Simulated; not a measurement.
# GdGePd2, r2SCAN: a self-consistent calculation at fixed positions

Program: an electronic-structure code (development build), plane waves with its own PAW datasets. The cell is a known structure type with other elements put in, at an estimated volume. It was generated, and needn't be a real material.

## Input

Lengths are in Å, energies in eV and positions fractional. Keys for the starting density, mixing and convergence are left out.

```yaml
crystal:
  lattice:
    - [0.0, 3.231569, 3.231569]
    - [3.231569, 0.0, 3.231569]
    - [3.231569, 3.231569, 0.0]
  atoms:
    - { symbol: Gd, position: [0.5, 0.5, 0.5] }
    - { symbol: Ge, position: [0.0, 0.0, 0.0] }
    - { symbol: Pd, position: [0.25, 0.25, 0.25] }
    - { symbol: Pd, position: [0.75, 0.75, 0.75] }
kpoints:
  mp_grid: { grid: [5, 5, 5], shift: [0.0, 0.0, 0.0] }
magnetization:
  spin_polarized: false
scf:
  occupations: { method: fermi_dirac, width: 0.0915 }
  lower_state_search: standard
hamiltonian:
  pseudopotentials: { kind: paw }
  xc: r2scan
basis:
  ecutwfc: 500
```

## Result

- Free energy: -27615.1159 eV per cell, -6903.7790 eV per atom (its zero depends on the PAW datasets)
- Energy extrapolated to zero smearing: -27615.0408 eV per cell
- Valence electrons: 68
- k-points at the start of the run: 63 (the crystal's symmetry wasn't imposed)
- Spin: not polarised

Electrons near each atom are the smooth valence density's integral over a sphere (radii in Å: Gd 1.40, Ge 1.40, Pd 1.40). The spheres may overlap, only waves up to 11 Å⁻¹ are summed, and the values aren't ionic charges.

| Atom | Electrons |
|---|---|
| Gd 1 | 16.15 |
| Ge 2 | 12.91 |
| Pd 3 | 17.47 |
| Pd 4 | 17.47 |

Long-wave Fourier components of the smooth valence density, as the integral over the cell of the density times exp(-iG·r), in electrons:

| h k l | d, Å | Re | Im |
|---|---|---|---|
| 0 0 1 | 3.732 | -1.58 | 0.00 |
| 0 1 0 | 3.732 | -1.58 | 0.00 |
| 1 0 0 | 3.732 | -1.58 | 0.00 |
| 1 1 1 | 3.732 | -1.58 | 0.00 |
| 0 1 1 | 3.232 | -3.44 | 0.00 |
| 1 0 1 | 3.232 | -3.44 | 0.00 |
| 1 1 0 | 3.232 | -3.44 | 0.00 |
| 1 2 1 | 2.285 | 33.8 | 0.00 |
| 2 1 1 | 2.285 | 33.8 | 0.00 |
| 0 1 -1 | 2.285 | 33.8 | 0.00 |
| 1 0 -1 | 2.285 | 33.8 | 0.00 |
| 1 1 2 | 2.285 | 33.8 | 0.00 |
| 1 -1 0 | 2.285 | 33.8 | 0.00 |
| 0 1 2 | 1.949 | 0.79 | 0.00 |

This state isn't known to be the ground state. Spin polarisation was switched off, and a magnetic state may lie much lower.
